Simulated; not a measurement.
# Au3K2, PBE: a self-consistent calculation at fixed positions

Program: an electronic-structure code (development build), plane waves with its own PAW datasets. The cell is a crystal's, with a point defect. It was generated, and needn't be a real material.

## Input

Lengths are in Å, energies in eV and positions fractional. Keys for the starting density, mixing and convergence are left out.

```yaml
crystal:
  lattice:
    - [-0.033339, 5.455147, -0.003864]
    - [4.743468, -0.029308, 0.002503]
    - [2.352496, 2.716404, -4.838546]
  atoms:
    - { symbol: Au, position: [0.998325, 0.000155, 0.999698] }
    - { symbol: K, position: [0.266595, 0.498882, 0.014881] }
    - { symbol: Au, position: [0.728032, 0.505058, 0.027868] }
    - { symbol: Au, position: [0.698656, 0.197544, 0.648378] }
    - { symbol: K, position: [0.306051, 0.820501, 0.387257] }
kpoints:
  mp_grid: { grid: [4, 4, 4], shift: [0.0, 0.5, 0.0] }
magnetization:
  spin_polarized: false
scf:
  occupations: { method: cold, width: 0.0377 }
  lower_state_search: "off"
hamiltonian:
  pseudopotentials: { kind: paw }
  xc: pbe
basis:
  ecutwfc: 420
```

## Result

- Free energy: -42522.4972 eV per cell, -8504.4994 eV per atom (its zero depends on the PAW datasets)
- Energy extrapolated to zero smearing: -42522.4971 eV per cell
- Valence electrons: 75
- k-points at the start of the run: 32
- Spin: not polarised

Electrons near each atom are the smooth valence density's integral over a sphere (radii in Å: Au 1.40, K 1.40). The spheres may overlap, only waves up to 11 Å⁻¹ are summed, and the values aren't ionic charges.

| Atom | Electrons |
|---|---|
| Au 1 | 17.84 |
| K 2 | 8.14 |
| Au 3 | 17.88 |
| Au 4 | 17.68 |
| K 5 | 7.87 |

Long-wave Fourier components of the smooth valence density, as its integral over the cell times exp(-iG·r), in electrons:

| h k l | d, Å | Re | Im |
|---|---|---|---|
| 0 0 1 | 4.838 | 23.4 | 4.79 |
| 1 0 1 | 4.755 | 3.53 | 2.59 |
| 1 0 0 | 4.749 | 5.40 | 17.2 |
| 0 1 0 | 4.261 | 1.14 | -7.82 |
| 0 1 1 | 4.257 | 4.02 | 9.63 |
| 1 -1 0 | 3.601 | -2.84 | -7.89 |
| 1 1 1 | 3.558 | -5.02 | -3.43 |
| 1 -1 1 | 2.891 | 22.4 | -12.1 |
| 1 -1 -1 | 2.886 | 26.0 | 0.54 |
| 1 1 2 | 2.866 | 17.8 | -13.8 |
| 1 1 0 | 2.866 | 25.2 | -2.89 |
| 1 0 2 | 2.778 | 26.8 | 4.27 |
| 1 0 -1 | 2.775 | 21.8 | 4.60 |
| 2 0 1 | 2.727 | 10.6 | -2.57 |

This state isn't known to be the ground state.
